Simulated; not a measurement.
# Ca3In7Ag2, r2SCAN: a self-consistent calculation at fixed positions

Program: an electronic-structure code (development build), plane waves with its own PAW datasets. The cell is a known structure type with other elements put in, then strained and with its atoms displaced. It was generated, and needn't be a real material.

## Input

Lengths are in Å, energies in eV and positions fractional. Keys for the starting density, mixing and convergence are left out.

```yaml
crystal:
  lattice:
    - [2.977171, 5.226795, 0.0042]
    - [-3.138222, 5.319778, 0.04113]
    - [-0.005055, -3.473897, 9.541908]
  atoms:
    - { symbol: Ca, position: [0.152477, 0.158641, 0.416336] }
    - { symbol: Ca, position: [0.866661, 0.860676, 0.56467] }
    - { symbol: In, position: [0.61677, 0.554625, 0.241625] }
    - { symbol: In, position: [0.128076, 0.563583, 0.236176] }
    - { symbol: In, position: [0.569789, 0.104957, 0.277681] }
    - { symbol: In, position: [0.935895, 0.423572, 0.761456] }
    - { symbol: In, position: [0.369884, 0.427664, 0.724726] }
    - { symbol: In, position: [0.383508, 0.932826, 0.742423] }
    - { symbol: In, position: [0.482239, 0.506899, 0.488376] }
    - { symbol: Ca, position: [0.02189, 0.972504, 0.994829] }
    - { symbol: Ag, position: [0.303317, 0.316797, 0.006036] }
    - { symbol: Ag, position: [0.681408, 0.650999, 0.998997] }
kpoints:
  mp_grid: { grid: [4, 4, 2], shift: [0.5, 0.0, 0.5] }
magnetization:
  spin_polarized: false
scf:
  occupations: { method: methfessel_paxton, width: 0.0207 }
  lower_state_search: "off"
hamiltonian:
  pseudopotentials: { kind: paw }
  xc: r2scan
basis:
  ecutwfc: 500
```

## Result

- Free energy: -59958.5950 eV per cell, -4996.5496 eV per atom (its zero depends on the PAW datasets)
- Energy extrapolated to zero smearing: -59958.5950 eV per cell
- Valence electrons: 159
- k-points at the start of the run: 16
- Spin: not polarised

Electrons near each atom are the smooth valence density's integral over a sphere (radii in Å: Ca 1.40, In 1.40, Ag 1.40). The spheres may overlap, only waves up to 11 Å⁻¹ are summed, and the values aren't ionic charges.

| Atom | Electrons |
|---|---|
| Ca 1 | 8.41 |
| Ca 2 | 8.39 |
| In 3 | 11.51 |
| In 4 | 11.60 |
| In 5 | 11.58 |
| In 6 | 11.52 |
| In 7 | 11.52 |
| In 8 | 11.48 |
| In 9 | 11.59 |
| Ca 10 | 8.26 |
| Ag 11 | 18.10 |
| Ag 12 | 18.00 |

Long-wave Fourier components of the smooth valence density, as its integral over the cell times exp(-iG·r), in electrons:

| h k l | d, Å | Re | Im |
|---|---|---|---|
| 0 0 1 | 9.556 | 14.9 | -2.10 |
| 0 1 0 | 5.282 | -30.7 | -4.43 |
| 1 1 -1 | 5.177 | -30.8 | -3.87 |
| 1 0 0 | 5.130 | -20.9 | -10.1 |
| 0 1 -1 | 4.996 | -8.82 | -2.07 |
| 1 1 0 | 4.961 | -17.2 | 0.65 |
| 1 0 -1 | 4.914 | -6.90 | -5.05 |
| 0 0 2 | 4.778 | -1.48 | -0.02 |
| 0 1 1 | 4.323 | -8.32 | 4.24 |
| 1 1 -2 | 4.230 | -6.44 | 0.26 |
| 1 0 1 | 4.207 | 8.52 | 5.62 |
| 1 1 1 | 3.897 | -7.46 | -9.45 |
| 0 1 -2 | 3.887 | -4.65 | -1.14 |
| 1 0 -2 | 3.872 | 1.95 | 3.85 |

This state isn't known to be the ground state.
